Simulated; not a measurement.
# Tb4Bi4, PBE: a self-consistent calculation at fixed positions

Program: an electronic-structure code (development build), plane waves with its own PAW datasets. The cell is disordered. It was generated, and needn't be a real material.

## Input

Lengths are in Å, energies in eV and positions fractional. Keys for the starting density, mixing and convergence are left out.

```yaml
crystal:
  lattice:
    - [6.331172, 0.471738, -0.358821]
    - [0.953075, 5.836558, 0.246498]
    - [-1.330974, -0.646859, 7.05146]
  atoms:
    - { symbol: Tb, position: [0.239752, 0.236081, 0.292846] }
    - { symbol: Tb, position: [0.796433, 0.990524, 0.301685] }
    - { symbol: Tb, position: [0.304275, 0.713142, 0.602603] }
    - { symbol: Tb, position: [0.8368, 0.500073, 0.554189] }
    - { symbol: Bi, position: [0.847877, 0.191887, 0.9098] }
    - { symbol: Bi, position: [0.107211, 0.619706, 0.970423] }
    - { symbol: Bi, position: [0.577784, 0.615165, 0.035292] }
    - { symbol: Bi, position: [0.352695, 0.151301, 0.881352] }
kpoints:
  mp_grid: { grid: [3, 3, 3], shift: [0.0, 0.0, 0.0] }
magnetization:
  spin_polarized: false
scf:
  occupations: { method: fermi_dirac }
  lower_state_search: "off"
hamiltonian:
  pseudopotentials: { kind: paw }
  xc: pbe
basis:
  ecutwfc: 420
```

## Result

- Free energy: -89341.0012 eV per cell, -11167.6251 eV per atom (its zero depends on the PAW datasets)
- Energy extrapolated to zero smearing: -89339.3350 eV per cell
- Valence electrons: 136
- k-points at the start of the run: 14
- Spin: not polarised

Electrons near each atom are the smooth valence density's integral over a sphere (radii in Å: Tb 1.40, Bi 1.40). The spheres may overlap, only waves up to 11 Å⁻¹ are summed, and the values aren't ionic charges.

| Atom | Electrons |
|---|---|
| Tb 1 | 16.89 |
| Tb 2 | 16.89 |
| Tb 3 | 16.90 |
| Tb 4 | 16.90 |
| Bi 5 | 12.95 |
| Bi 6 | 12.98 |
| Bi 7 | 12.96 |
| Bi 8 | 12.94 |

Long-wave Fourier components of the smooth valence density, as its integral over the cell times exp(-iG·r), in electrons:

| h k l | d, Å | Re | Im |
|---|---|---|---|
| 0 0 1 | 6.982 | 6.88 | -1.11 |
| 1 0 0 | 6.013 | 7.27 | -3.80 |
| 0 1 0 | 5.757 | -9.01 | -4.38 |
| 1 0 -1 | 5.201 | -13.1 | 0.76 |
| 1 1 0 | 4.707 | -2.32 | -4.01 |
| 0 1 -1 | 4.491 | 13.9 | 6.75 |
| 0 1 1 | 4.395 | -6.42 | -23.7 |
| 1 1 -1 | 4.329 | -12.1 | -6.41 |
| 1 0 1 | 4.105 | 1.29 | -4.50 |
| 1 -1 0 | 3.766 | -3.02 | 8.49 |
| 1 1 1 | 3.582 | 13.3 | 19.7 |
| 1 -1 -1 | 3.516 | -5.61 | 32.6 |
| 0 0 2 | 3.491 | 13.4 | 10.5 |
| 1 0 -2 | 3.384 | 2.74 | -0.43 |

This state isn't known to be the ground state.
